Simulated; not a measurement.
# Os5Ca, a composed functional: a self-consistent calculation at fixed positions

Program: an electronic-structure code (development build), plane waves with its own PAW datasets. The cell is a known structure type with other elements put in, at an estimated volume. It was generated, and needn't be a real material.

## Input

Lengths are in Å, energies in eV and positions fractional. Keys for the starting density, mixing and convergence are left out.

```yaml
crystal:
  lattice:
    - [5.2370733, 0.0, 0.0]
    - [-2.61853715, 4.53544118, 0.0]
    - [0.0, 0.0, 4.19201636]
  atoms:
    - { symbol: Os, position: [0.5, 0.0, 0.5] }
    - { symbol: Os, position: [0.5, 0.5, 0.5] }
    - { symbol: Os, position: [0.0, 0.5, 0.5] }
    - { symbol: Os, position: [0.3333, 0.6667, 0.0] }
    - { symbol: Os, position: [0.6666, 0.3333, 0.0] }
    - { symbol: Ca, position: [0.0, 0.0, 0.0] }
kpoints:
  mp_grid: { grid: [4, 4, 4], shift: [0.0, 0.0, 0.5] }
magnetization:
  spin_polarized: false
scf:
  occupations: { method: fermi_dirac, width: 0.0149 }
  lower_state_search: "off"
hamiltonian:
  pseudopotentials: { kind: paw }
  xc: { exchange: r2scan, correlation: pbe }
basis:
  ecutwfc: 500
```

## Result

- Free energy: -58795.7189 eV per cell, -9799.2865 eV per atom (its zero depends on the PAW datasets)
- Energy extrapolated to zero smearing: -58795.7151 eV per cell
- Valence electrons: 90
- k-points at the start of the run: 14
- Spin: not polarised

Electrons near each atom are the smooth valence density's integral over a sphere (radii in Å: Os 1.40, Ca 1.40). The spheres may overlap, only waves up to 11 Å⁻¹ are summed, and the values aren't ionic charges.

| Atom | Electrons |
|---|---|
| Os 1 | 15.24 |
| Os 2 | 15.24 |
| Os 3 | 15.24 |
| Os 4 | 15.16 |
| Os 5 | 15.16 |
| Ca 6 | 8.61 |

Long-wave Fourier components of the smooth valence density, as its integral over the cell times exp(-iG·r), in electrons:

| h k l | d, Å | Re | Im |
|---|---|---|---|
| 0 1 0 | 4.535 | -17.1 | 0.00 |
| 1 0 0 | 4.535 | -17.1 | 0.00 |
| 1 -1 0 | 4.535 | -17.1 | 0.00 |
| 0 0 1 | 4.192 | -4.68 | 0.00 |
| 0 1 1 | 3.079 | 5.70 | 0.00 |
| 0 1 -1 | 3.079 | 5.70 | 0.00 |
| 1 0 1 | 3.079 | 5.69 | 0.00 |
| 1 0 -1 | 3.079 | 5.69 | 0.00 |
| 1 -1 1 | 3.079 | 5.69 | 0.00 |
| 1 -1 -1 | 3.079 | 5.69 | 0.00 |
| 1 1 0 | 2.619 | 12.7 | 0.00 |
| 1 -2 0 | 2.619 | 12.7 | 0.00 |
| 2 -1 0 | 2.619 | 12.7 | 0.01 |
| 0 2 0 | 2.268 | 16.8 | 0.00 |

This state isn't known to be the ground state.
